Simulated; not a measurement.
# Mn2Cr4S8, r2SCAN: a self-consistent calculation at fixed positions

Program: an electronic-structure code (development build), plane waves with its own PAW datasets. The cell is strained, with displaced atoms. It was generated, and needn't be a real material.

## Input

Lengths are in Å, energies in eV and positions fractional. Keys for the starting density, mixing and convergence are left out.

```yaml
crystal:
  lattice:
    - [-0.030602, 5.010501, 5.030422]
    - [5.07282, -0.092607, 5.092427]
    - [5.052088, 5.051774, -0.071875]
  atoms:
    - { symbol: Mn, position: [0.984186, 0.002224, 0.001452] }
    - { symbol: Mn, position: [0.259816, 0.289866, 0.237475] }
    - { symbol: Cr, position: [0.627772, 0.642032, 0.624737] }
    - { symbol: Cr, position: [0.127776, 0.631673, 0.607594] }
    - { symbol: Cr, position: [0.604501, 0.647522, 0.173418] }
    - { symbol: Cr, position: [0.629422, 0.130717, 0.637561] }
    - { symbol: S, position: [0.363867, 0.419943, 0.370544] }
    - { symbol: S, position: [0.435588, 0.857031, 0.842201] }
    - { symbol: S, position: [0.435076, 0.36835, 0.847461] }
    - { symbol: S, position: [0.879331, 0.42659, 0.833932] }
    - { symbol: S, position: [0.839112, 0.4275, 0.395123] }
    - { symbol: S, position: [0.891086, 0.83753, 0.87293] }
    - { symbol: S, position: [0.444272, 0.819444, 0.364858] }
    - { symbol: S, position: [0.860447, 0.882703, 0.360723] }
kpoints:
  mp_grid: { grid: [3, 3, 3], shift: [0.5, 0.0, 0.5] }
magnetization:
  spin_polarized: false
scf:
  occupations: { method: fermi_dirac }
  lower_state_search: "off"
hamiltonian:
  pseudopotentials: { kind: paw }
  xc: r2scan
basis:
  ecutwfc: 500
```

## Result

- Free energy: -28583.4802 eV per cell, -2041.6772 eV per atom (its zero depends on the PAW datasets)
- Energy extrapolated to zero smearing: -28583.0901 eV per cell
- Valence electrons: 134
- k-points at the start of the run: 14
- Spin: not polarised

Electrons near each atom are the smooth valence density's integral over a sphere (radii in Å: Mn 1.40, Cr 1.40, S 1.32). The spheres may overlap, only waves up to 11 Å⁻¹ are summed, and the values aren't ionic charges.

| Atom | Electrons |
|---|---|
| Mn 1 | 14.46 |
| Mn 2 | 14.41 |
| Cr 3 | 13.85 |
| Cr 4 | 13.30 |
| Cr 5 | 14.01 |
| Cr 6 | 13.14 |
| S 7 | 5.55 |
| S 8 | 5.42 |
| S 9 | 5.43 |
| S 10 | 5.38 |
| S 11 | 5.48 |
| S 12 | 5.43 |
| S 13 | 5.96 |
| S 14 | 5.46 |

Long-wave Fourier components of the smooth valence density, as the integral over the cell of the density times exp(-iG·r), in electrons:

| h k l | d, Å | Re | Im |
|---|---|---|---|
| 0 1 0 | 5.938 | -10.2 | 11.9 |
| 0 0 1 | 5.906 | -8.39 | 3.29 |
| 1 0 0 | 5.842 | -9.43 | 9.56 |
| 1 1 1 | 5.795 | -2.63 | -0.35 |
| 1 1 0 | 5.096 | -1.57 | 5.23 |
| 0 1 1 | 5.078 | 9.51 | 0.33 |
| 1 0 1 | 5.076 | -0.40 | 0.52 |
| 0 1 -1 | 3.645 | 22.6 | -8.07 |
| 1 -1 0 | 3.608 | 23.4 | 7.20 |
| 1 0 -1 | 3.601 | 24.3 | -3.44 |
| 1 2 1 | 3.593 | 21.2 | -6.13 |
| 1 1 2 | 3.572 | 24.0 | 4.88 |
| 2 1 1 | 3.550 | 21.1 | -5.16 |
| 1 2 0 | 3.094 | 32.5 | 20.1 |

This state isn't known to be the ground state. Spin polarisation was switched off, and a magnetic state may lie much lower.
